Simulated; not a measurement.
# CaF6Pd, PBEsol: a self-consistent calculation at fixed positions

Program: an electronic-structure code (development build), plane waves with its own PAW datasets. The cell matches entry 1537399 of the Crystallography Open Database, at 0.970 times its volume per atom.

## Input

Lengths are in Å, energies in eV and positions fractional. Keys for the starting density, mixing and convergence are left out.

```yaml
crystal:
  lattice:
    - [2.568968, 4.44958, 0.0]
    - [-2.568968, 4.44958, 0.0]
    - [-2.568968, 1.48319, 4.814542]
  atoms:
    - { symbol: Ca, position: [0.5, 0.0, 0.5] }
    - { symbol: F, position: [0.249, 0.846, 0.79] }
    - { symbol: F, position: [0.905, 0.459, 0.79] }
    - { symbol: F, position: [0.636, 0.115, 0.79] }
    - { symbol: F, position: [0.751, 0.154, 0.21] }
    - { symbol: F, position: [0.095, 0.541, 0.21] }
    - { symbol: F, position: [0.364, 0.885, 0.21] }
    - { symbol: Pd, position: [0.0, 0.0, 0.0] }
kpoints:
  mp_grid: { grid: [4, 5, 4], shift: [0.5, 0.0, 0.0] }
magnetization:
  spin_polarized: false
scf:
  occupations: { method: fermi_dirac }
  lower_state_search: "off"
hamiltonian:
  pseudopotentials: { kind: paw }
  xc: pbesol
basis:
  ecutwfc: 420
```

## Result

- Free energy: -13504.4579 eV per cell, -1688.0572 eV per atom (its zero depends on the PAW datasets)
- Energy extrapolated to zero smearing: -13504.4579 eV per cell
- Valence electrons: 70
- k-points at the start of the run: 40
- Spin: not polarised

Electrons near each atom are the smooth valence density's integral over a sphere (radii in Å: Ca 1.40, F 0.96, Pd 1.40). The spheres may overlap, only waves up to 11 Å⁻¹ are summed, and the values aren't ionic charges.

| Atom | Electrons |
|---|---|
| Ca 1 | 8.72 |
| F 2 | 6.72 |
| F 3 | 6.72 |
| F 4 | 6.72 |
| F 5 | 6.72 |
| F 6 | 6.72 |
| F 7 | 6.72 |
| Pd 8 | 18.55 |

Long-wave Fourier components of the smooth valence density, as its integral over the cell times exp(-iG·r), in electrons:

| h k l | d, Å | Re | Im |
|---|---|---|---|
| 0 0 1 | 4.814 | 16.7 | 0.00 |
| 0 1 1 | 4.252 | 8.96 | 0.00 |
| 1 0 0 | 4.252 | 8.96 | 0.00 |
| 1 1 0 | 4.252 | 8.96 | 0.00 |
| 0 1 0 | 3.788 | 23.9 | 0.00 |
| 1 0 -1 | 3.788 | 23.9 | 0.00 |
| 1 1 1 | 3.788 | 23.9 | 0.00 |
| 1 0 1 | 2.804 | 13.2 | 0.00 |
| 1 1 -1 | 2.804 | 13.2 | 0.00 |
| 0 1 2 | 2.804 | 13.2 | 0.00 |
| 1 2 1 | 2.569 | 0.68 | 0.00 |
| 1 -1 -1 | 2.569 | 0.68 | 0.00 |
| 2 1 0 | 2.569 | 0.68 | 0.00 |
| 0 1 -1 | 2.423 | 4.63 | 0.00 |

This state isn't known to be the ground state.
